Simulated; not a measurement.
# Cu2H2Mg2, r2SCAN: a self-consistent calculation at fixed positions

Program: an electronic-structure code (development build), plane waves with its own PAW datasets. The cell is a known structure type with other elements put in, then strained and with its atoms displaced. It was generated, and needn't be a real material.

## Input

Lengths are in Å, energies in eV and positions fractional. Keys for the starting density, mixing and convergence are left out.

```yaml
crystal:
  lattice:
    - [3.418935, 0.035671, 0.043494]
    - [0.035671, 3.457328, -0.00225]
    - [0.068496, -0.003543, 5.36296]
  atoms:
    - { symbol: Cu, position: [0.94526, 0.002455, 0.0019] }
    - { symbol: Cu, position: [0.511088, 0.495997, 0.926432] }
    - { symbol: H, position: [0.460781, 0.006788, 0.675955] }
    - { symbol: H, position: [0.028941, 0.473182, 0.29193] }
    - { symbol: Mg, position: [0.560892, 0.003868, 0.260391] }
    - { symbol: Mg, position: [0.974011, 0.511174, 0.713096] }
kpoints:
  mp_grid: { grid: [5, 5, 4], shift: [0.0, 0.5, 0.0] }
magnetization:
  spin_polarized: false
scf:
  occupations: { method: fermi_dirac }
  lower_state_search: "off"
hamiltonian:
  pseudopotentials: { kind: paw }
  xc: r2scan
basis:
  ecutwfc: 500
```

## Result

- Free energy: -17140.7826 eV per cell, -2856.7971 eV per atom (its zero depends on the PAW datasets)
- Energy extrapolated to zero smearing: -17140.7618 eV per cell
- Valence electrons: 60
- k-points at the start of the run: 51
- Spin: not polarised

Electrons near each atom are the smooth valence density's integral over a sphere (radii in Å: Cu 1.40, H 0.66, Mg 1.40). The spheres may overlap, only waves up to 11 Å⁻¹ are summed, and the values aren't ionic charges.

| Atom | Electrons |
|---|---|
| Cu 1 | 19.28 |
| Cu 2 | 19.23 |
| H 3 | 0.58 |
| H 4 | 0.59 |
| Mg 5 | 9.84 |
| Mg 6 | 9.99 |

Long-wave Fourier components of the smooth valence density, as its integral over the cell times exp(-iG·r), in electrons:

| h k l | d, Å | Re | Im |
|---|---|---|---|
| 0 0 1 | 5.362 | 29.8 | 7.26 |
| 0 1 0 | 3.457 | -0.01 | -0.45 |
| 1 0 0 | 3.417 | -0.39 | 10.0 |
| 1 0 1 | 2.916 | 0.78 | 10.9 |
| 0 1 -1 | 2.908 | 3.13 | 18.6 |
| 0 1 1 | 2.903 | 1.97 | -19.7 |
| 1 0 -1 | 2.849 | -1.46 | 0.17 |
| 0 0 2 | 2.681 | 8.56 | 8.39 |
| 1 1 0 | 2.456 | 12.0 | 5.48 |
| 1 -1 0 | 2.405 | 11.7 | 4.13 |
| 1 1 1 | 2.248 | 28.3 | 8.67 |
| 1 1 -1 | 2.219 | 21.3 | -1.56 |
| 1 -1 1 | 2.211 | 28.8 | 8.74 |
| 1 -1 -1 | 2.179 | 19.8 | -1.78 |

This state isn't known to be the ground state.
